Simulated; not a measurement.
# STeRb2Na2, PBE: a self-consistent calculation at fixed positions

Program: an electronic-structure code (development build), plane waves with its own PAW datasets. The cell is a crystal's, with a point defect. It was generated, and needn't be a real material.

## Input

Lengths are in Å, energies in eV and positions fractional. Keys for the starting density, mixing and convergence are left out.

```yaml
crystal:
  lattice:
    - [4.950702, -0.014534, -0.005329]
    - [-2.487938, 4.31203, 0.026891]
    - [-0.009898, 0.051962, 9.258872]
  atoms:
    - { symbol: S, position: [0.33489, 0.665547, 0.759436] }
    - { symbol: Te, position: [0.691624, 0.353447, 0.256962] }
    - { symbol: Rb, position: [0.392365, 0.688271, 0.247453] }
    - { symbol: Rb, position: [0.691037, 0.367766, 0.748243] }
    - { symbol: Na, position: [0.010975, 0.029922, 0.024203] }
    - { symbol: Na, position: [0.998173, 0.998605, 0.484609] }
kpoints:
  mp_grid: { grid: [4, 4, 2], shift: [0.5, 0.0, 0.0] }
magnetization:
  spin_polarized: false
scf:
  occupations: { method: fermi_dirac }
  lower_state_search: "off"
hamiltonian:
  pseudopotentials: { kind: paw }
  xc: pbe
total_charge: 1
basis:
  ecutwfc: 420
```

## Result

- Free energy: -17395.2771 eV per cell, -2899.2129 eV per atom (its zero depends on the PAW datasets)
- Energy extrapolated to zero smearing: -17395.1861 eV per cell
- Valence electrons: 57
- k-points at the start of the run: 16
- Spin: not polarised

Electrons near each atom are the smooth valence density's integral over a sphere (radii in Å: S 1.32, Te 1.40, Rb 1.40, Na 1.40). The spheres may overlap, only waves up to 11 Å⁻¹ are summed, and the values aren't ionic charges.

| Atom | Electrons |
|---|---|
| S 1 | 5.12 |
| Te 2 | 14.20 |
| Rb 3 | 7.65 |
| Rb 4 | 7.53 |
| Na 5 | 8.09 |
| Na 6 | 8.10 |

Long-wave Fourier components of the smooth valence density, as its integral over the cell times exp(-iG·r), in electrons:

| h k l | d, Å | Re | Im |
|---|---|---|---|
| 0 0 1 | 9.258 | -0.34 | -11.5 |
| 0 0 2 | 4.629 | -14.9 | 0.49 |
| 0 1 0 | 4.304 | -1.00 | -6.33 |
| 1 -1 0 | 4.303 | 2.01 | -5.44 |
| 1 0 0 | 4.281 | 1.63 | 9.09 |
| 0 1 1 | 3.920 | -3.54 | 0.89 |
| 1 -1 -1 | 3.913 | 2.94 | 0.13 |
| 1 0 1 | 3.891 | 5.39 | 1.22 |
| 1 -1 1 | 3.891 | -2.82 | 3.07 |
| 0 1 -1 | 3.887 | 3.55 | -2.24 |
| 1 0 -1 | 3.880 | -5.47 | -3.93 |
| 0 1 2 | 3.170 | 25.1 | 2.15 |
| 1 -1 -2 | 3.163 | 22.1 | 7.60 |
| 1 0 2 | 3.149 | 22.4 | -9.43 |

This state isn't known to be the ground state.
